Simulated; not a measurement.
# K4Se6Si2, r2SCAN: a self-consistent calculation at fixed positions

Program: an electronic-structure code (development build), plane waves with its own PAW datasets. The cell is a known structure type with other elements put in, then strained and with its atoms displaced. It was generated, and needn't be a real material.

## Input

Lengths are in Å, energies in eV and positions fractional. Keys for the starting density, mixing and convergence are left out.

```yaml
crystal:
  lattice:
    - [-0.037281, 6.855732, 0.09361]
    - [6.966693, -3.464151, -0.10236]
    - [-1.254198, 3.326565, -7.982781]
  atoms:
    - { symbol: K, position: [0.809086, 0.442771, 0.823934] }
    - { symbol: K, position: [0.196113, 0.563606, 0.181959] }
    - { symbol: Se, position: [0.102277, 0.80979, 0.597281] }
    - { symbol: Se, position: [0.885343, 0.183785, 0.402503] }
    - { symbol: Si, position: [0.125688, 0.051269, 0.81687] }
    - { symbol: Si, position: [0.890241, 0.941301, 0.177771] }
    - { symbol: Se, position: [0.288548, 0.001272, 0.998988] }
    - { symbol: Se, position: [0.714048, 0.002203, 0.005205] }
    - { symbol: K, position: [0.591307, 0.804584, 0.629913] }
    - { symbol: K, position: [0.410629, 0.183497, 0.359604] }
    - { symbol: Se, position: [0.300042, 0.368795, 0.772206] }
    - { symbol: Se, position: [0.707966, 0.637558, 0.22619] }
kpoints:
  mp_grid: { grid: [3, 3, 3], shift: [0.0, 0.5, 0.5] }
magnetization:
  spin_polarized: false
scf:
  occupations: { method: gaussian, width: 0.0162 }
  lower_state_search: "off"
hamiltonian:
  pseudopotentials: { kind: paw }
  xc: r2scan
basis:
  ecutwfc: 500
```

## Result

- Free energy: -40329.5781 eV per cell, -3360.7982 eV per atom (its zero depends on the PAW datasets)
- Energy extrapolated to zero smearing: -40329.5781 eV per cell
- Valence electrons: 140
- k-points at the start of the run: 14
- Spin: not polarised

Electrons near each atom are the smooth valence density's integral over a sphere (radii in Å: K 1.40, Se 1.40, Si 1.40). The spheres may overlap, only waves up to 11 Å⁻¹ are summed, and the values aren't ionic charges.

| Atom | Electrons |
|---|---|
| K 1 | 7.79 |
| K 2 | 7.79 |
| Se 3 | 15.10 |
| Se 4 | 15.08 |
| Si 5 | 3.33 |
| Si 6 | 3.43 |
| Se 7 | 15.07 |
| Se 8 | 15.03 |
| K 9 | 7.80 |
| K 10 | 7.80 |
| Se 11 | 15.09 |
| Se 12 | 15.16 |

Long-wave Fourier components of the smooth valence density, as its integral over the cell times exp(-iG·r), in electrons:

| h k l | d, Å | Re | Im |
|---|---|---|---|
| 0 0 1 | 8.037 | 8.75 | -0.82 |
| 0 1 0 | 6.875 | 18.3 | 0.91 |
| 1 0 0 | 5.876 | 4.28 | 0.97 |
| 1 -1 1 | 5.840 | 5.01 | 0.36 |
| 1 -1 0 | 5.684 | 9.12 | -0.74 |
| 0 1 -1 | 5.642 | 6.97 | 0.87 |
| 1 0 1 | 5.542 | 9.07 | -0.43 |
| 0 1 1 | 4.887 | 10.9 | -2.15 |
| 1 0 -1 | 4.213 | -34.7 | -0.59 |
| 1 -1 2 | 4.129 | -33.1 | -0.61 |
| 0 0 2 | 4.019 | -1.86 | -0.81 |
| 1 -1 -1 | 3.967 | -4.84 | -1.26 |
| 1 0 2 | 3.860 | -3.08 | 0.68 |
| 1 -2 1 | 3.824 | -4.91 | 0.06 |

This state isn't known to be the ground state.
